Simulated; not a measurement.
# Yb4Cu4Ga12, PBE: a self-consistent calculation at fixed positions

Program: an electronic-structure code (development build), plane waves with its own PAW datasets. The cell is a slab in vacuum. It was generated, and needn't be a real material.

## Input

Lengths are in Å, energies in eV and positions fractional. Keys for the starting density, mixing and convergence are left out.

```yaml
crystal:
  lattice:
    - [8.373247, 0.0, 0.0]
    - [-0.028901, 4.23753, 0.0]
    - [0.0, 0.0, 22.352292]
  atoms:
    - { symbol: Yb, position: [0.560889, 0.124962, 0.086304] }
    - { symbol: Yb, position: [0.80976, 0.628575, 0.329059] }
    - { symbol: Yb, position: [0.085056, 0.208384, 0.088193] }
    - { symbol: Yb, position: [0.328385, 0.637428, 0.337613] }
    - { symbol: Cu, position: [0.863678, 0.680424, 0.026225] }
    - { symbol: Cu, position: [0.114053, 0.110211, 0.282351] }
    - { symbol: Cu, position: [0.367732, 0.76398, 0.131572] }
    - { symbol: Cu, position: [0.570106, 0.162068, 0.395248] }
    - { symbol: Ga, position: [0.09621, 0.724715, 0.223777] }
    - { symbol: Ga, position: [0.348511, 0.186005, 0.463781] }
    - { symbol: Ga, position: [0.33834, 0.144101, 0.226412] }
    - { symbol: Ga, position: [0.581226, 0.656187, 0.466247] }
    - { symbol: Ga, position: [0.822645, 0.159408, 0.220088] }
    - { symbol: Ga, position: [0.055147, 0.617939, 0.463061] }
    - { symbol: Ga, position: [0.575523, 0.625381, 0.222217] }
    - { symbol: Ga, position: [0.799588, 0.210975, 0.463145] }
    - { symbol: Ga, position: [0.313331, 0.646012, 0.032713] }
    - { symbol: Ga, position: [0.601684, 0.1068, 0.288001] }
    - { symbol: Ga, position: [0.875922, 0.670439, 0.147441] }
    - { symbol: Ga, position: [0.104675, 0.141778, 0.396685] }
kpoints:
  mp_grid: { grid: [2, 4, 1], shift: [0.5, 0.5, 0.0] }
magnetization:
  spin_polarized: false
scf:
  occupations: { method: fermi_dirac }
  lower_state_search: "off"
hamiltonian:
  pseudopotentials: { kind: paw }
  xc: pbe
basis:
  ecutwfc: 420
```

## Result

- Free energy: -127076.0884 eV per cell, -6353.8044 eV per atom (its zero depends on the PAW datasets)
- Energy extrapolated to zero smearing: -127075.7849 eV per cell
- Valence electrons: 328
- k-points at the start of the run: 4
- Spin: not polarised

Electrons near each atom are the smooth valence density's integral over a sphere (radii in Å: Yb 1.40, Cu 1.40, Ga 1.40). The spheres may overlap, only waves up to 11 Å⁻¹ are summed, and the values aren't ionic charges.

| Atom | Electrons |
|---|---|
| Yb 1 | 22.02 |
| Yb 2 | 21.97 |
| Yb 3 | 21.97 |
| Yb 4 | 21.99 |
| Cu 5 | 18.13 |
| Cu 6 | 18.87 |
| Cu 7 | 18.61 |
| Cu 8 | 18.68 |
| Ga 9 | 12.23 |
| Ga 10 | 11.87 |
| Ga 11 | 12.12 |
| Ga 12 | 11.85 |
| Ga 13 | 12.03 |
| Ga 14 | 11.81 |
| Ga 15 | 11.99 |
| Ga 16 | 11.84 |
| Ga 17 | 11.88 |
| Ga 18 | 12.38 |
| Ga 19 | 12.02 |
| Ga 20 | 12.11 |

Long-wave Fourier components of the smooth valence density, as its integral over the cell times exp(-iG·r), in electrons:

| h k l | d, Å | Re | Im |
|---|---|---|---|
| 0 0 1 | 22.352 | -5.07 | -209 |
| 0 0 2 | 11.176 | -0.30 | 5.75 |
| 1 0 0 | 8.373 | -7.56 | -6.10 |
| 1 0 1 | 7.841 | 3.64 | -0.17 |
| 1 0 -1 | 7.841 | 19.2 | -12.1 |
| 0 0 3 | 7.451 | 9.89 | -67.1 |
| 1 0 2 | 6.701 | -8.77 | 1.04 |
| 1 0 -2 | 6.701 | 6.19 | 11.9 |
| 0 0 4 | 5.588 | 6.87 | -23.3 |
| 1 0 3 | 5.566 | 3.60 | 15.4 |
| 1 0 -3 | 5.566 | 9.70 | -11.6 |
| 1 0 4 | 4.648 | 12.3 | 4.05 |
| 1 0 -4 | 4.648 | 25.9 | 15.6 |
| 0 0 5 | 4.471 | -32.3 | -55.0 |

This state isn't known to be the ground state.
